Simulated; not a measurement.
# TbPd3, r2SCAN: a self-consistent calculation at fixed positions

Program: an electronic-structure code (development build), plane waves with its own PAW datasets. The cell matches entry 1537929 of the Crystallography Open Database, at 0.991 times its volume per atom.

## Input

Lengths are in Å, energies in eV and positions fractional. Keys for the starting density, mixing and convergence are left out.

```yaml
crystal:
  lattice:
    - [4.06129998, 0.0, 0.0]
    - [0.0, 4.06129998, 0.0]
    - [0.0, 0.0, 4.06129998]
  atoms:
    - { symbol: Tb, position: [0.0, 0.0, 0.0] }
    - { symbol: Pd, position: [0.0, 0.5, 0.5] }
    - { symbol: Pd, position: [0.5, 0.0, 0.5] }
    - { symbol: Pd, position: [0.5, 0.5, 0.0] }
kpoints:
  mp_grid: { grid: [5, 5, 5], shift: [0.5, 0.5, 0.5] }
magnetization:
  spin_polarized: false
scf:
  occupations: { method: methfessel_paxton, width: 0.0225 }
hamiltonian:
  pseudopotentials: { kind: paw }
  xc: r2scan
basis:
  ecutwfc: 500
```

## Result

- Free energy: -30911.7507 eV per cell, -7727.9377 eV per atom (its zero depends on the PAW datasets)
- Energy extrapolated to zero smearing: -30911.7506 eV per cell
- Valence electrons: 73
- k-points at the start of the run: 63 (the crystal's symmetry wasn't imposed)
- Spin: not polarised

Electrons near each atom are the smooth valence density's integral over a sphere (radii in Å: Tb 1.40, Pd 1.40). The spheres may overlap, only waves up to 11 Å⁻¹ are summed, and the values aren't ionic charges.

| Atom | Electrons |
|---|---|
| Tb 1 | 17.02 |
| Pd 2 | 17.43 |
| Pd 3 | 17.43 |
| Pd 4 | 17.43 |

Long-wave Fourier components of the smooth valence density, as its integral over the cell times exp(-iG·r), in electrons:

| h k l | d, Å | Re | Im |
|---|---|---|---|
| 0 0 1 | 4.061 | -0.08 | 0.00 |
| 0 1 0 | 4.061 | -0.08 | 0.00 |
| 1 0 0 | 4.061 | -0.08 | 0.00 |
| 0 1 1 | 2.872 | -0.10 | 0.00 |
| 0 1 -1 | 2.872 | -0.10 | 0.00 |
| 1 0 1 | 2.872 | -0.10 | 0.00 |
| 1 0 -1 | 2.872 | -0.10 | 0.00 |
| 1 1 0 | 2.872 | -0.10 | 0.00 |
| 1 -1 0 | 2.872 | -0.10 | 0.00 |
| 1 1 1 | 2.345 | 36.7 | 0.00 |
| 1 1 -1 | 2.345 | 36.7 | 0.00 |
| 1 -1 1 | 2.345 | 36.7 | 0.00 |
| 1 -1 -1 | 2.345 | 36.7 | 0.00 |
| 0 0 2 | 2.031 | 30.5 | 0.00 |

This state isn't known to be the ground state.
